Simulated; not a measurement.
# LaO3Co, LDA with spin-orbit coupling: a self-consistent calculation at fixed positions

Program: an electronic-structure code (development build), plane waves with its own PAW datasets. The cell is a crystal's, with a point defect. It was generated, and needn't be a real material.

## Input

Lengths are in Å, energies in eV and positions fractional. Keys for the starting density, mixing and convergence are left out.

```yaml
crystal:
  lattice:
    - [3.717214, -0.000522, -0.000682]
    - [-0.000522, 3.717602, -0.001869]
    - [-0.000682, -0.001869, 3.719883]
  atoms:
    - { symbol: La, position: [0.998075, 0.007318, 0.99587] }
    - { symbol: O, position: [0.508219, 0.510639, 0.509747] }
    - { symbol: O, position: [0.495262, 0.50243, 0.006593] }
    - { symbol: Co, position: [0.000638, 0.494169, 0.511702], spin: 3, spin_axis: [1.0, -0.00014, -0.00018] }
    - { symbol: O, position: [0.49314, 0.998169, 0.50509] }
kpoints:
  mp_grid: { grid: [5, 5, 5], shift: [0.5, 0.5, 0.0] }
magnetization:
  noncollinear: true
  spin_orbit: true
scf:
  occupations: { method: cold, width: 0.1795 }
hamiltonian:
  pseudopotentials: { kind: paw_fr }
  xc: lda
basis:
  ecutwfc: 420
```

## Result

- Free energy: -12805.3824 eV per cell, -2561.0765 eV per atom (its zero depends on the PAW datasets)
- Energy extrapolated to zero smearing: -12805.3847 eV per cell
- Valence electrons: 46
- k-points at the start of the run: 125
- Spin: spinor wavefunctions
- Total spin moment of the cell: about (1.2, 0.0, 0.0) μB

Electrons near each atom are the smooth valence density's integral over a sphere (radii in Å: La 1.40, O 0.95, Co 1.39). The spheres may overlap, only waves up to 11 Å⁻¹ are summed, and the values aren't ionic charges. The spin moments are the program's own, under a smooth weight round each atom that overlaps its neighbours', so an atom can show some of a neighbour's spin and they needn't add up to the total.

| Atom | Electrons | Spin moment (x, y, z), μB |
|---|---|---|
| La 1 | 8.48 | -0.01, 0.00, 0.00 |
| O 2 | 5.56 | 0.25, 0.00, 0.00 |
| O 3 | 5.54 | 0.14, 0.00, 0.00 |
| Co 4 | 17.54 | 0.96, 0.01, 0.00 |
| O 5 | 5.52 | 0.02, 0.00, 0.00 |

Long-wave Fourier components of the smooth valence density, as its integral over the cell times exp(-iG·r), in electrons:

| h k l | d, Å | Re | Im |
|---|---|---|---|
| 0 0 1 | 3.720 | -12.9 | 1.41 |
| 0 1 0 | 3.718 | -13.0 | -0.33 |
| 1 0 0 | 3.717 | 4.84 | -0.09 |
| 0 1 -1 | 2.631 | 10.6 | 0.78 |
| 1 0 -1 | 2.630 | -4.84 | -0.84 |
| 1 -1 0 | 2.629 | -4.82 | 0.76 |
| 1 0 1 | 2.629 | -4.86 | 0.69 |
| 1 1 0 | 2.628 | -4.84 | -1.12 |
| 0 1 1 | 2.628 | 10.7 | -0.67 |
| 1 1 -1 | 2.147 | 15.3 | 1.63 |
| 1 -1 1 | 2.147 | 15.3 | -0.84 |
| 1 -1 -1 | 2.147 | 15.4 | 0.66 |
| 1 1 1 | 2.146 | 15.4 | 0.12 |
| 0 0 2 | 1.860 | 17.8 | -1.99 |

This state isn't known to be the ground state.
